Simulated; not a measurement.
# Ho2K6O16V4, PBE: a self-consistent calculation at fixed positions

Program: an electronic-structure code (development build), plane waves with its own PAW datasets. The cell is disordered. It was generated, and needn't be a real material.

## Input

Lengths are in Å, energies in eV and positions fractional. Keys for the starting density, mixing and convergence are left out.

```yaml
crystal:
  lattice:
    - [7.672181, 0.260989, -0.40111]
    - [1.793735, 8.207189, 0.728666]
    - [-0.410361, -0.171349, 7.402871]
  atoms:
    - { symbol: Ho, position: [0.20258, 0.06846, 0.032475] }
    - { symbol: Ho, position: [0.028088, 0.85665, 0.546768] }
    - { symbol: K, position: [0.112769, 0.451193, 0.860598] }
    - { symbol: K, position: [0.326862, 0.061291, 0.487943] }
    - { symbol: K, position: [0.685814, 0.207817, 0.544829] }
    - { symbol: K, position: [0.838703, 0.821595, 0.919254] }
    - { symbol: O, position: [0.744683, 0.458396, 0.350686] }
    - { symbol: O, position: [0.789498, 0.411207, 0.734226] }
    - { symbol: O, position: [0.003328, 0.257879, 0.609605] }
    - { symbol: O, position: [0.8707, 0.613295, 0.190791] }
    - { symbol: V, position: [0.955974, 0.220894, 0.287585] }
    - { symbol: V, position: [0.453516, 0.390466, 0.160007] }
    - { symbol: V, position: [0.756307, 0.442193, 0.01839] }
    - { symbol: V, position: [0.644513, 0.633052, 0.562275] }
    - { symbol: K, position: [0.165069, 0.47431, 0.413708] }
    - { symbol: K, position: [0.517682, 0.739488, 0.161702] }
    - { symbol: O, position: [0.873767, 0.987459, 0.222406] }
    - { symbol: O, position: [0.451677, 0.452663, 0.6324] }
    - { symbol: O, position: [0.664672, 0.909813, 0.52897] }
    - { symbol: O, position: [0.149504, 0.785573, 0.099189] }
    - { symbol: O, position: [0.468468, 0.953757, 0.87807] }
    - { symbol: O, position: [0.753064, 0.869848, 0.326799] }
    - { symbol: O, position: [0.552586, 0.853816, 0.703676] }
    - { symbol: O, position: [0.351638, 0.741659, 0.692724] }
    - { symbol: O, position: [0.983903, 0.09635, 0.7546] }
    - { symbol: O, position: [0.861972, 0.672126, 0.405009] }
    - { symbol: O, position: [0.45736, 0.450982, 0.863052] }
    - { symbol: O, position: [0.783986, 0.158692, 0.045326] }
kpoints:
  mp_grid: { grid: [3, 3, 3], shift: [0.0, 0.0, 0.0] }
magnetization:
  spin_polarized: false
scf:
  occupations: { method: fermi_dirac }
  lower_state_search: "off"
hamiltonian:
  pseudopotentials: { kind: paw }
  xc: pbe
basis:
  ecutwfc: 420
```

## Result

- Free energy: -52553.9390 eV per cell, -1876.9264 eV per atom (its zero depends on the PAW datasets)
- Energy extrapolated to zero smearing: -52552.8728 eV per cell
- Valence electrons: 244
- k-points at the start of the run: 14
- Spin: not polarised

Electrons near each atom are the smooth valence density's integral over a sphere (radii in Å: Ho 1.40, K 1.40, O 0.95, V 1.40). The spheres may overlap, only waves up to 11 Å⁻¹ are summed, and the values aren't ionic charges.

| Atom | Electrons |
|---|---|
| Ho 1 | 18.86 |
| Ho 2 | 18.87 |
| K 3 | 7.90 |
| K 4 | 7.93 |
| K 5 | 7.99 |
| K 6 | 7.94 |
| O 7 | 5.46 |
| O 8 | 5.46 |
| O 9 | 5.40 |
| O 10 | 5.47 |
| V 11 | 11.85 |
| V 12 | 11.64 |
| V 13 | 11.81 |
| V 14 | 11.73 |
| K 15 | 7.94 |
| K 16 | 7.96 |
| O 17 | 5.40 |
| O 18 | 5.40 |
| O 19 | 5.51 |
| O 20 | 5.40 |
| O 21 | 5.45 |
| O 22 | 5.44 |
| O 23 | 5.45 |
| O 24 | 5.36 |
| O 25 | 5.44 |
| O 26 | 5.51 |
| O 27 | 5.40 |
| O 28 | 5.37 |

Long-wave Fourier components of the smooth valence density, as the integral over the cell of the density times exp(-iG·r), in electrons:

| h k l | d, Å | Re | Im |
|---|---|---|---|
| 0 1 0 | 8.157 | 3.76 | 5.41 |
| 1 0 0 | 7.403 | 17.9 | 24.1 |
| 0 0 1 | 7.349 | -8.60 | -5.14 |
| 1 1 0 | 6.318 | 15.2 | -27.7 |
| 0 1 1 | 5.694 | -9.22 | -16.2 |
| 1 0 -1 | 5.574 | -15.1 | -3.44 |
| 0 1 -1 | 5.253 | 6.75 | -21.1 |
| 1 0 1 | 4.918 | 1.68 | -27.0 |
| 1 -1 0 | 4.909 | 29.7 | -11.1 |
| 1 1 -1 | 4.897 | -0.64 | -17.7 |
| 1 1 1 | 4.691 | 6.25 | -12.6 |
| 1 -1 -1 | 4.354 | 4.99 | -0.53 |
| 0 2 0 | 4.079 | 13.3 | 23.3 |
| 1 2 0 | 4.019 | -19.9 | -21.7 |

This state isn't known to be the ground state. Spin polarisation was switched off, and a magnetic state may lie much lower.
